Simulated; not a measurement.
# Ge2Sr2Cd2, a composed functional: a self-consistent calculation at fixed positions

Program: an electronic-structure code (development build), plane waves with its own PAW datasets. The cell is a known structure type with other elements put in, at an estimated volume. It was generated, and needn't be a real material.

## Input

Lengths are in Å, energies in eV and positions fractional. Keys for the starting density, mixing and convergence are left out.

```yaml
crystal:
  lattice:
    - [4.5787, 0.0, 0.0]
    - [-2.28935, 3.965275, 0.0]
    - [0.0, 0.0, 8.546769]
  atoms:
    - { symbol: Ge, position: [0.3333, 0.6667, 0.25] }
    - { symbol: Ge, position: [0.6666, 0.3333, 0.75] }
    - { symbol: Sr, position: [0.0, 0.0, 0.0] }
    - { symbol: Sr, position: [0.0, 0.0, 0.5] }
    - { symbol: Cd, position: [0.3333, 0.6667, 0.75] }
    - { symbol: Cd, position: [0.6666, 0.3333, 0.25] }
kpoints:
  mp_grid: { grid: [5, 5, 2], shift: [0.0, 0.0, 0.5] }
magnetization:
  spin_polarized: false
scf:
  occupations: { method: fermi_dirac }
  lower_state_search: "off"
hamiltonian:
  pseudopotentials: { kind: paw }
  xc: { exchange: r2scan, correlation: pbe }
basis:
  ecutwfc: 500
```

## Result

- Free energy: -32253.0937 eV per cell, -5375.5156 eV per atom (its zero depends on the PAW datasets)
- Energy extrapolated to zero smearing: -32253.0825 eV per cell
- Valence electrons: 88
- k-points at the start of the run: 9
- Spin: not polarised

Electrons near each atom are the smooth valence density's integral over a sphere (radii in Å: Ge 1.40, Sr 1.40, Cd 1.40). The spheres may overlap, only waves up to 11 Å⁻¹ are summed, and the values aren't ionic charges.

| Atom | Electrons |
|---|---|
| Ge 1 | 12.99 |
| Ge 2 | 12.99 |
| Sr 3 | 7.99 |
| Sr 4 | 7.99 |
| Cd 5 | 18.91 |
| Cd 6 | 18.91 |

Long-wave Fourier components of the smooth valence density, as the integral over the cell of the density times exp(-iG·r), in electrons:

| h k l | d, Å | Re | Im |
|---|---|---|---|
| 0 0 2 | 4.273 | -42.5 | 0.00 |
| 0 1 0 | 3.965 | -14.8 | 0.00 |
| 1 0 0 | 3.965 | -14.9 | -0.01 |
| 1 -1 0 | 3.965 | -14.9 | -0.01 |
| 0 1 1 | 3.597 | -7.28 | 0.00 |
| 0 1 -1 | 3.597 | 7.28 | 0.00 |
| 1 0 1 | 3.597 | 7.28 | 0.00 |
| 1 0 -1 | 3.597 | -7.28 | 0.00 |
| 1 -1 1 | 3.597 | -7.28 | 0.00 |
| 1 -1 -1 | 3.597 | 7.28 | 0.00 |
| 0 1 2 | 2.907 | 31.5 | 0.00 |
| 0 1 -2 | 2.907 | 31.5 | 0.00 |
| 1 0 2 | 2.907 | 31.6 | 0.01 |
| 1 0 -2 | 2.907 | 31.6 | 0.01 |

This state isn't known to be the ground state.
